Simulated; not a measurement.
# TaO5, r2SCAN: a self-consistent calculation at fixed positions

Program: an electronic-structure code (development build), plane waves with its own PAW datasets. The system is an isolated atom, molecule or cluster in a periodic box.

## Input

Lengths are in Å, energies in eV and positions fractional. Keys for the starting density, mixing and convergence are left out.

```yaml
crystal:
  lattice:
    - [11.951854, 0.0, 0.0]
    - [0.0, 11.715201, 0.0]
    - [0.0, 0.0, 11.201806]
  atoms:
    - { symbol: Ta, position: [0.49926153, 0.512547216, 0.529582972] }
    - { symbol: O, position: [0.529527512, 0.653506921, 0.637626649] }
    - { symbol: O, position: [0.429042002, 0.545516139, 0.362373351] }
    - { symbol: O, position: [0.542590163, 0.346493079, 0.565523938] }
    - { symbol: O, position: [0.339632307, 0.504337575, 0.605213444] }
    - { symbol: O, position: [0.660367693, 0.538969801, 0.445076504] }
kpoints:
  mp_grid: { grid: [1, 1, 1], shift: [0.0, 0.0, 0.0] }
magnetization:
  spin_polarized: true
scf:
  occupations: { method: fermi_dirac }
hamiltonian:
  pseudopotentials: { kind: paw }
  xc: r2scan
basis:
  ecutwfc: 500
```

## Result

- Free energy: -12774.3879 eV per cell, -2129.0646 eV per atom (its zero depends on the PAW datasets)
- Energy extrapolated to zero smearing: -12774.3387 eV per cell
- Valence electrons: 43
- k-points at the start of the run: 1
- Spin: collinear
- Total spin moment of the cell: about 5.0 μB

Electrons near each atom are the smooth valence density's integral over a sphere (radii in Å: Ta 1.40, O 0.95). The spheres may overlap, only waves up to 11 Å⁻¹ are summed, and the values aren't ionic charges. The spin moments are the program's own, from other spheres that don't overlap.

| Atom | Electrons | Spin moment, μB |
|---|---|---|
| Ta 1 | 11.11 | -0.27 |
| O 2 | 5.33 | 0.93 |
| O 3 | 5.32 | 0.93 |
| O 4 | 5.35 | 0.85 |
| O 5 | 5.29 | 1.10 |
| O 6 | 5.24 | 1.26 |

Long-wave Fourier components of the smooth valence density, as its integral over the cell times exp(-iG·r), in electrons:

| h k l | d, Å | Re | Im |
|---|---|---|---|
| 1 0 0 | 11.952 | -35.2 | 0.02 |
| 0 1 0 | 11.715 | -35.9 | 4.22 |
| 0 0 1 | 11.202 | -34.9 | 6.20 |
| 1 1 0 | 8.366 | 28.8 | -2.12 |
| 1 -1 0 | 8.366 | 28.7 | 4.46 |
| 1 0 1 | 8.173 | 29.9 | -6.68 |
| 1 0 -1 | 8.173 | 27.3 | 4.38 |
| 0 1 1 | 8.096 | 29.3 | -5.35 |
| 0 1 -1 | 8.096 | 29.8 | 1.22 |
| 1 1 1 | 6.703 | -25.1 | 4.01 |
| 1 1 -1 | 6.703 | -22.3 | -1.01 |
| 1 -1 1 | 6.703 | -26.0 | 1.76 |
| 1 -1 -1 | 6.703 | -21.1 | -4.10 |
| 2 0 0 | 5.976 | 19.0 | -0.41 |

This state isn't known to be the ground state.
